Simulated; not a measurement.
# B8Mo2Th2, a composed functional: a self-consistent calculation at fixed positions

Program: an electronic-structure code (development build), plane waves with its own PAW datasets. The cell is strained, with displaced atoms. It was generated, and needn't be a real material.

## Input

Lengths are in Å, energies in eV and positions fractional. Keys for the starting density, mixing and convergence are left out.

```yaml
crystal:
  lattice:
    - [3.762659, 5.051339, -0.059746]
    - [3.672656, -4.981624, 0.013148]
    - [0.023489, 0.028462, -3.894666]
  atoms:
    - { symbol: B, position: [0.375824, 0.38555, 0.500171] }
    - { symbol: B, position: [0.621476, 0.618813, 0.512375] }
    - { symbol: Mo, position: [0.165558, 0.166687, 0.989825] }
    - { symbol: Mo, position: [0.822885, 0.832941, 0.005561] }
    - { symbol: B, position: [0.087288, 0.904086, 0.506384] }
    - { symbol: B, position: [0.903549, 0.086685, 0.49381] }
    - { symbol: B, position: [0.386874, 0.082326, 0.493613] }
    - { symbol: B, position: [0.604363, 0.915715, 0.494131] }
    - { symbol: B, position: [0.078655, 0.387435, 0.508146] }
    - { symbol: B, position: [0.924483, 0.61108, 0.508428] }
    - { symbol: Th, position: [0.299861, 0.70303, 0.991079] }
    - { symbol: Th, position: [0.696221, 0.308952, 0.002626] }
kpoints:
  mp_grid: { grid: [3, 3, 5], shift: [0.0, 0.5, 0.5] }
magnetization:
  spin_polarized: false
scf:
  occupations: { method: fermi_dirac }
  lower_state_search: "off"
hamiltonian:
  pseudopotentials: { kind: paw }
  xc: { exchange: { b88: 0.88, slater: 0.12 }, correlation: pbesol }
basis:
  ecutwfc: 420
```

## Result

- Free energy: -37648.6406 eV per cell, -3137.3867 eV per atom (its zero depends on the PAW datasets)
- Energy extrapolated to zero smearing: -37648.5596 eV per cell
- Valence electrons: 76
- k-points at the start of the run: 23
- Spin: not polarised

Electrons near each atom are the smooth valence density's integral over a sphere (radii in Å: B 1.15, Mo 1.40, Th 1.40). The spheres may overlap, only waves up to 11 Å⁻¹ are summed, and the values aren't ionic charges.

| Atom | Electrons |
|---|---|
| B 1 | 3.04 |
| B 2 | 3.05 |
| Mo 3 | 12.84 |
| Mo 4 | 12.86 |
| B 5 | 3.13 |
| B 6 | 3.10 |
| B 7 | 2.94 |
| B 8 | 2.97 |
| B 9 | 2.97 |
| B 10 | 2.99 |
| Th 11 | 8.67 |
| Th 12 | 8.66 |

Long-wave Fourier components of the smooth valence density, as its integral over the cell times exp(-iG·r), in electrons:

| h k l | d, Å | Re | Im |
|---|---|---|---|
| 1 0 0 | 6.025 | 6.76 | 0.28 |
| 0 1 0 | 5.921 | 7.07 | 0.42 |
| 1 -1 0 | 5.015 | 13.0 | 0.26 |
| 0 0 1 | 3.894 | 16.0 | 0.74 |
| 1 1 0 | 3.717 | -1.98 | -0.55 |
| 1 0 1 | 3.298 | 5.42 | 0.57 |
| 0 1 1 | 3.255 | 5.08 | -0.25 |
| 0 1 -1 | 3.252 | 4.57 | 0.27 |
| 1 0 -1 | 3.243 | 3.32 | 0.06 |
| 1 -1 1 | 3.098 | 7.43 | 0.38 |
| 2 -1 0 | 3.070 | 10.6 | 0.80 |
| 1 -1 -1 | 3.055 | 7.53 | -0.02 |
| 1 -2 0 | 3.029 | 11.5 | 0.81 |
| 2 0 0 | 3.013 | -11.1 | -0.71 |

This state isn't known to be the ground state.
